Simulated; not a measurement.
# Cl6HfTe4, a composed functional: a self-consistent calculation at fixed positions

Program: an electronic-structure code (development build), plane waves with its own PAW datasets. The cell is strained, with displaced atoms. It was generated, and needn't be a real material.

## Input

Lengths are in Å, energies in eV and positions fractional. Keys for the starting density, mixing and convergence are left out.

```yaml
crystal:
  lattice:
    - [7.005557, -0.114968, -0.127356]
    - [0.532194, 6.94125, 0.049992]
    - [1.838331, 2.088946, 7.413058]
  atoms:
    - { symbol: Cl, position: [0.137665, 0.646707, 0.109227] }
    - { symbol: Cl, position: [0.883335, 0.34327, 0.892563] }
    - { symbol: Hf, position: [0.987696, 0.994319, 0.022745] }
    - { symbol: Cl, position: [0.195684, 0.059603, 0.704957] }
    - { symbol: Cl, position: [0.811038, 0.951994, 0.289316] }
    - { symbol: Cl, position: [0.277278, 0.121371, 0.078863] }
    - { symbol: Cl, position: [0.734921, 0.862223, 0.93315] }
    - { symbol: Te, position: [0.513352, 0.441781, 0.275121] }
    - { symbol: Te, position: [0.488492, 0.550462, 0.719925] }
    - { symbol: Te, position: [0.27275, 0.70866, 0.467783] }
    - { symbol: Te, position: [0.707369, 0.34053, 0.554164] }
kpoints:
  mp_grid: { grid: [3, 3, 3], shift: [0.0, 0.5, 0.5] }
magnetization:
  spin_polarized: false
scf:
  occupations: { method: fermi_dirac }
  lower_state_search: "off"
hamiltonian:
  pseudopotentials: { kind: paw }
  xc: { exchange: r2scan, correlation: pbe }
basis:
  ecutwfc: 500
```

## Result

- Free energy: -50221.4014 eV per cell, -4565.5819 eV per atom (its zero depends on the PAW datasets)
- Energy extrapolated to zero smearing: -50221.3998 eV per cell
- Valence electrons: 132
- k-points at the start of the run: 14
- Spin: not polarised

Electrons near each atom are the smooth valence density's integral over a sphere (radii in Å: Cl 1.28, Hf 1.40, Te 1.40). The spheres may overlap, only waves up to 11 Å⁻¹ are summed, and the values aren't ionic charges.

| Atom | Electrons |
|---|---|
| Cl 1 | 6.25 |
| Cl 2 | 6.27 |
| Hf 3 | 24.12 |
| Cl 4 | 6.25 |
| Cl 5 | 6.44 |
| Cl 6 | 6.28 |
| Cl 7 | 6.31 |
| Te 8 | 13.87 |
| Te 9 | 14.07 |
| Te 10 | 13.86 |
| Te 11 | 14.06 |

Long-wave Fourier components of the smooth valence density, as its integral over the cell times exp(-iG·r), in electrons:

| h k l | d, Å | Re | Im |
|---|---|---|---|
| 0 0 1 | 7.427 | 9.06 | -2.05 |
| 1 0 0 | 6.850 | 1.08 | 0.89 |
| 0 1 0 | 6.668 | -1.05 | 1.69 |
| 0 1 1 | 5.848 | 39.9 | -6.16 |
| 1 0 1 | 5.636 | 31.4 | -0.90 |
| 1 1 1 | 4.843 | 9.64 | 2.56 |
| 1 -1 0 | 4.780 | 27.6 | -3.66 |
| 1 1 0 | 4.776 | 62.7 | 0.31 |
| 1 0 -1 | 4.593 | 37.6 | 5.86 |
| 0 1 -1 | 4.385 | 29.6 | 4.29 |
| 1 -1 -1 | 4.135 | 32.9 | 7.75 |
| 1 -1 1 | 3.913 | 27.3 | 2.05 |
| 0 1 2 | 3.720 | 19.2 | 1.61 |
| 0 0 2 | 3.713 | 16.3 | -9.50 |

This state isn't known to be the ground state.
